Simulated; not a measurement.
# NdSmO2Cl2, a composed functional: a self-consistent calculation at fixed positions

Program: an electronic-structure code (development build), plane waves with its own PAW datasets. The cell is a crystal's, with a point defect. It was generated, and needn't be a real material.

## Input

Lengths are in Å, energies in eV and positions fractional. Keys for the starting density, mixing and convergence are left out.

```yaml
crystal:
  lattice:
    - [4.016915, -0.006278, 0.006535]
    - [-0.006278, 4.166313, 0.031842]
    - [0.011029, 0.053744, 6.989243]
  atoms:
    - { symbol: Nd, position: [0.969469, 0.462452, 0.140091] }
    - { symbol: Sm, position: [0.577156, 0.937933, 0.836597] }
    - { symbol: O, position: [0.033967, 0.962709, 0.014996] }
    - { symbol: O, position: [0.49924, 0.48542, 0.992181] }
    - { symbol: Cl, position: [0.025033, 0.48208, 0.608814] }
    - { symbol: Cl, position: [0.482342, 0.984923, 0.384086] }
kpoints:
  mp_grid: { grid: [5, 4, 3], shift: [0.0, 0.5, 0.0] }
magnetization:
  spin_polarized: false
scf:
  occupations: { method: fermi_dirac }
  lower_state_search: "off"
hamiltonian:
  pseudopotentials: { kind: paw }
  xc: { exchange: { rpbe: 0.26, pbe: 0.74 }, correlation: pbe }
total_charge: -1
basis:
  ecutwfc: 420
```

## Result

- Free energy: -18872.9428 eV per cell, -3145.4905 eV per atom (its zero depends on the PAW datasets)
- Energy extrapolated to zero smearing: -18872.2754 eV per cell
- Valence electrons: 57
- k-points at the start of the run: 30
- Spin: not polarised

Electrons near each atom are the smooth valence density's integral over a sphere (radii in Å: Nd 1.40, Sm 1.40, O 0.95, Cl 1.28). The spheres may overlap, only waves up to 11 Å⁻¹ are summed, and the values aren't ionic charges.

| Atom | Electrons |
|---|---|
| Nd 1 | 11.85 |
| Sm 2 | 13.96 |
| O 3 | 5.75 |
| O 4 | 5.77 |
| Cl 5 | 6.28 |
| Cl 6 | 6.28 |

Long-wave Fourier components of the smooth valence density, as its integral over the cell times exp(-iG·r), in electrons:

| h k l | d, Å | Re | Im |
|---|---|---|---|
| 0 0 1 | 6.989 | 16.8 | 2.30 |
| 0 1 0 | 4.166 | 1.45 | 2.81 |
| 1 0 0 | 4.017 | -1.19 | 4.43 |
| 0 1 1 | 3.603 | -4.19 | 9.29 |
| 0 1 -1 | 3.554 | 3.89 | -6.04 |
| 0 0 2 | 3.494 | 5.12 | 0.76 |
| 1 0 1 | 3.487 | -2.70 | -5.46 |
| 1 0 -1 | 3.478 | 2.94 | 11.8 |
| 1 -1 0 | 2.896 | -9.94 | 5.30 |
| 1 1 0 | 2.887 | -11.9 | -1.83 |
| 0 1 2 | 2.698 | -7.12 | 16.2 |
| 1 -1 -1 | 2.683 | 11.8 | 0.39 |
| 1 1 1 | 2.681 | 2.53 | -3.07 |
| 1 -1 1 | 2.668 | 0.56 | 0.61 |

This state isn't known to be the ground state.
